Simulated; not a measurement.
# Si2Os2Ho, PBE: a self-consistent calculation at fixed positions

Program: an electronic-structure code (development build), plane waves with its own PAW datasets. The cell is strained, with displaced atoms. It was generated, and needn't be a real material.

## Input

Lengths are in Å, energies in eV and positions fractional. Keys for the starting density, mixing and convergence are left out.

```yaml
crystal:
  lattice:
    - [0.029459, 4.165995, 0.044934]
    - [4.036536, 0.029459, -0.037073]
    - [2.076441, 2.045071, -4.823925]
  atoms:
    - { symbol: Si, position: [0.482649, 0.441055, 0.200114] }
    - { symbol: Si, position: [0.611837, 0.601029, 0.812755] }
    - { symbol: Os, position: [0.791482, 0.24146, 0.498499] }
    - { symbol: Os, position: [0.268059, 0.775346, 0.507045] }
    - { symbol: Ho, position: [0.02613, 0.062443, 0.022363] }
kpoints:
  mp_grid: { grid: [5, 5, 4], shift: [0.0, 0.5, 0.5] }
magnetization:
  spin_polarized: false
scf:
  occupations: { method: fermi_dirac }
  lower_state_search: "off"
hamiltonian:
  pseudopotentials: { kind: paw }
  xc: pbe
basis:
  ecutwfc: 420
```

## Result

- Free energy: -35358.0318 eV per cell, -7071.6064 eV per atom (its zero depends on the PAW datasets)
- Energy extrapolated to zero smearing: -35357.6815 eV per cell
- Valence electrons: 61
- k-points at the start of the run: 50
- Spin: not polarised

Electrons near each atom are the smooth valence density's integral over a sphere (radii in Å: Si 1.40, Os 1.40, Ho 1.40). The spheres may overlap, only waves up to 11 Å⁻¹ are summed, and the values aren't ionic charges.

| Atom | Electrons |
|---|---|
| Si 1 | 4.31 |
| Si 2 | 4.23 |
| Os 3 | 14.96 |
| Os 4 | 14.91 |
| Ho 5 | 19.08 |

Long-wave Fourier components of the smooth valence density, as its integral over the cell times exp(-iG·r), in electrons:

| h k l | d, Å | Re | Im |
|---|---|---|---|
| 0 0 1 | 4.826 | -6.58 | -2.06 |
| 1 0 0 | 3.855 | 13.8 | -1.85 |
| 1 0 1 | 3.794 | 11.5 | -3.63 |
| 0 1 1 | 3.748 | 7.72 | -7.24 |
| 0 1 0 | 3.699 | 13.5 | -5.64 |
| 1 1 1 | 2.920 | -5.10 | -5.04 |
| 1 -1 0 | 2.877 | -2.16 | 4.97 |
| 1 0 -1 | 2.574 | 10.5 | -0.02 |
| 0 1 2 | 2.539 | 12.0 | -7.72 |
| 1 0 2 | 2.520 | 11.4 | -5.32 |
| 1 -1 -1 | 2.503 | 25.7 | 2.49 |
| 1 1 0 | 2.500 | 24.8 | -9.97 |
| 1 1 2 | 2.496 | 21.9 | -12.7 |
| 0 1 -1 | 2.494 | 10.3 | -2.89 |

This state isn't known to be the ground state.
